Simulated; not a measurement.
# Rb2Y2Cs2Se6, r2SCAN: a self-consistent calculation at fixed positions

Program: an electronic-structure code (development build), plane waves with its own PAW datasets. The cell is a slab in vacuum. It was generated, and needn't be a real material.

## Input

Lengths are in Å, energies in eV and positions fractional. Keys for the starting density, mixing and convergence are left out.

```yaml
crystal:
  lattice:
    - [4.589712, 0.0, 0.0]
    - [2.544712, 8.394296, 0.0]
    - [0.0, 0.0, 20.100326]
  atoms:
    - { symbol: Rb, position: [0.593156, 0.075476, 0.517576] }
    - { symbol: Rb, position: [0.612538, 0.903539, 0.231496] }
    - { symbol: "Y", position: [0.010503, 0.999937, 0.084251] }
    - { symbol: "Y", position: [0.094726, 0.98976, 0.377459] }
    - { symbol: Cs, position: [0.869893, 0.507357, 0.519324] }
    - { symbol: Cs, position: [0.32006, 0.47892, 0.2314] }
    - { symbol: Se, position: [0.392298, 0.242675, 0.059065] }
    - { symbol: Se, position: [0.712578, 0.736944, 0.347301] }
    - { symbol: Se, position: [0.65234, 0.75192, 0.114044] }
    - { symbol: Se, position: [0.484981, 0.243984, 0.403597] }
    - { symbol: Se, position: [0.174703, 0.868605, 0.520858] }
    - { symbol: Se, position: [0.989793, 0.124042, 0.230052] }
kpoints:
  mp_grid: { grid: [4, 2, 1], shift: [0.5, 0.0, 0.0] }
magnetization:
  spin_polarized: false
scf:
  occupations: { method: fermi_dirac, width: 0.0194 }
  lower_state_search: "off"
hamiltonian:
  pseudopotentials: { kind: paw }
  xc: r2scan
basis:
  ecutwfc: 500
```

## Result

- Free energy: -58526.4134 eV per cell, -4877.2011 eV per atom (its zero depends on the PAW datasets)
- Energy extrapolated to zero smearing: -58526.4012 eV per cell
- Valence electrons: 154
- k-points at the start of the run: 4
- Spin: not polarised

Electrons near each atom are the smooth valence density's integral over a sphere (radii in Å: Rb 1.40, Y 1.40, Cs 1.40, Se 1.40). The spheres may overlap, only waves up to 11 Å⁻¹ are summed, and the values aren't ionic charges.

| Atom | Electrons |
|---|---|
| Rb 1 | 7.65 |
| Rb 2 | 7.68 |
| Y 3 | 8.56 |
| Y 4 | 8.57 |
| Cs 5 | 6.67 |
| Cs 6 | 6.67 |
| Se 7 | 14.82 |
| Se 8 | 14.96 |
| Se 9 | 14.95 |
| Se 10 | 15.00 |
| Se 11 | 15.03 |
| Se 12 | 15.00 |

Long-wave Fourier components of the smooth valence density, as its integral over the cell times exp(-iG·r), in electrons:

| h k l | d, Å | Re | Im |
|---|---|---|---|
| 0 0 1 | 20.100 | -22.9 | -80.2 |
| 0 0 2 | 10.050 | 19.0 | -10.6 |
| 0 1 0 | 8.394 | 39.1 | 1.41 |
| 0 1 1 | 7.746 | -6.17 | -27.7 |
| 0 1 -1 | 7.746 | -6.67 | 11.0 |
| 0 0 3 | 6.700 | -15.5 | -21.8 |
| 0 1 2 | 6.443 | 10.2 | -9.73 |
| 0 1 -2 | 6.443 | 1.02 | 0.58 |
| 0 1 3 | 5.237 | -15.4 | -10.1 |
| 0 1 -3 | 5.237 | -0.94 | -5.48 |
| 0 0 4 | 5.025 | 1.12 | -23.8 |
| 1 1 0 | 4.459 | -9.14 | 2.25 |
| 1 0 0 | 4.392 | -10.3 | 5.04 |
| 1 1 1 | 4.353 | -14.4 | 7.93 |

This state isn't known to be the ground state.
